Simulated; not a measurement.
# CdI2, r2SCAN: a self-consistent calculation at fixed positions

Program: an electronic-structure code (development build), plane waves with its own PAW datasets. The system is an isolated atom, molecule or cluster in a periodic box.

## Input

Lengths are in Å, energies in eV and positions fractional. Keys for the starting density, mixing and convergence are left out.

```yaml
crystal:
  lattice:
    - [11.662559, 0.0, 0.0]
    - [0.0, 12.026801, 0.0]
    - [0.0, 0.0, 14.635731]
  atoms:
    - { symbol: Cd, position: [0.441488207, 0.428117375, 0.509131879] }
    - { symbol: I, position: [0.548351804, 0.551401292, 0.351802204] }
    - { symbol: I, position: [0.558511793, 0.571882625, 0.648197796] }
kpoints:
  mp_grid: { grid: [1, 1, 1], shift: [0.0, 0.0, 0.0] }
magnetization:
  spin_polarized: false
scf:
  occupations: { method: fermi_dirac }
  lower_state_search: "off"
hamiltonian:
  pseudopotentials: { kind: paw }
  xc: r2scan
basis:
  ecutwfc: 500
```

## Result

- Free energy: -23323.3458 eV per cell, -7774.4486 eV per atom (its zero depends on the PAW datasets)
- Energy extrapolated to zero smearing: -23323.3266 eV per cell
- Valence electrons: 54
- k-points at the start of the run: 1
- Spin: not polarised

Electrons near each atom are the smooth valence density's integral over a sphere (radii in Å: Cd 1.40, I 1.40). The spheres may overlap, only waves up to 11 Å⁻¹ are summed, and the values aren't ionic charges.

| Atom | Electrons |
|---|---|
| Cd 1 | 18.42 |
| I 2 | 14.99 |
| I 3 | 15.00 |

Long-wave Fourier components of the smooth valence density, as its integral over the cell times exp(-iG·r), in electrons:

| h k l | d, Å | Re | Im |
|---|---|---|---|
| 0 0 1 | 14.636 | -39.2 | 1.09 |
| 0 1 0 | 12.027 | -47.8 | 4.21 |
| 1 0 0 | 11.663 | -48.9 | 4.07 |
| 0 1 1 | 9.292 | 33.5 | 0.43 |
| 0 1 -1 | 9.292 | 35.7 | 1.11 |
| 1 0 1 | 9.121 | 35.1 | -0.45 |
| 1 0 -1 | 9.121 | 35.9 | 1.00 |
| 1 1 0 | 8.373 | 36.6 | -7.46 |
| 1 -1 0 | 8.373 | 50.0 | 0.08 |
| 0 0 2 | 7.318 | 9.11 | -2.04 |
| 1 1 1 | 7.267 | -25.2 | -1.77 |
| 1 1 -1 | 7.267 | -27.4 | -0.08 |
| 1 -1 1 | 7.267 | -37.2 | 1.55 |
| 1 -1 -1 | 7.267 | -35.7 | -0.43 |

This state isn't known to be the ground state.
